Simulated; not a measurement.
# P4W2, r2SCAN: a self-consistent calculation at fixed positions

Program: an electronic-structure code (development build), plane waves with its own PAW datasets. The cell matches entry 1537276 of the Crystallography Open Database, at 1.000 times its volume per atom.

## Input

Lengths are in Å, energies in eV and positions fractional. Keys for the starting density, mixing and convergence are left out.

```yaml
crystal:
  lattice:
    - [4.25006974, 1.58402599, 0.0]
    - [4.25006974, -1.58402599, 0.0]
    - [3.66140008, 0.0, -6.50669677]
  atoms:
    - { symbol: P, position: [0.138, 0.138, 0.9759] }
    - { symbol: P, position: [0.862, 0.862, 0.0241] }
    - { symbol: P, position: [0.5988, 0.5988, 0.6032] }
    - { symbol: P, position: [0.4012, 0.4012, 0.3968] }
    - { symbol: W, position: [0.8418, 0.8418, 0.7065] }
    - { symbol: W, position: [0.1582, 0.1582, 0.2935] }
kpoints:
  mp_grid: { grid: [6, 6, 3], shift: [0.0, 0.0, 0.0] }
magnetization:
  spin_polarized: false
scf:
  occupations: { method: fermi_dirac }
  lower_state_search: "off"
hamiltonian:
  pseudopotentials: { kind: paw }
  xc: r2scan
basis:
  ecutwfc: 500
```

## Result

- Free energy: -23833.5673 eV per cell, -3972.2612 eV per atom (its zero depends on the PAW datasets)
- Energy extrapolated to zero smearing: -23833.5380 eV per cell
- Valence electrons: 48
- k-points at the start of the run: 34
- Spin: not polarised

Electrons near each atom are the smooth valence density's integral over a sphere (radii in Å: P 1.39, W 1.40). The spheres may overlap, only waves up to 11 Å⁻¹ are summed, and the values aren't ionic charges.

| Atom | Electrons |
|---|---|
| P 1 | 5.04 |
| P 2 | 5.04 |
| P 3 | 4.91 |
| P 4 | 4.91 |
| W 5 | 12.81 |
| W 6 | 12.81 |

Long-wave Fourier components of the smooth valence density, as its integral over the cell times exp(-iG·r), in electrons:

| h k l | d, Å | Re | Im |
|---|---|---|---|
| 0 0 1 | 6.507 | -4.96 | 0.00 |
| 1 1 1 | 4.233 | -13.5 | 0.00 |
| 1 1 0 | 3.704 | -6.50 | 0.00 |
| 1 1 2 | 3.410 | 10.7 | 0.00 |
| 0 0 2 | 3.253 | -8.77 | 0.00 |
| 0 1 0 | 2.913 | 7.28 | 0.00 |
| 1 0 0 | 2.913 | 7.28 | 0.00 |
| 1 0 1 | 2.873 | -10.1 | 0.00 |
| 0 1 1 | 2.873 | -10.1 | 0.00 |
| 1 1 -1 | 2.700 | 9.62 | 0.00 |
| 0 1 -1 | 2.486 | 10.8 | 0.00 |
| 1 0 -1 | 2.486 | 10.8 | 0.00 |
| 1 1 3 | 2.474 | 6.45 | 0.00 |
| 0 1 2 | 2.414 | 1.81 | 0.00 |

This state isn't known to be the ground state.
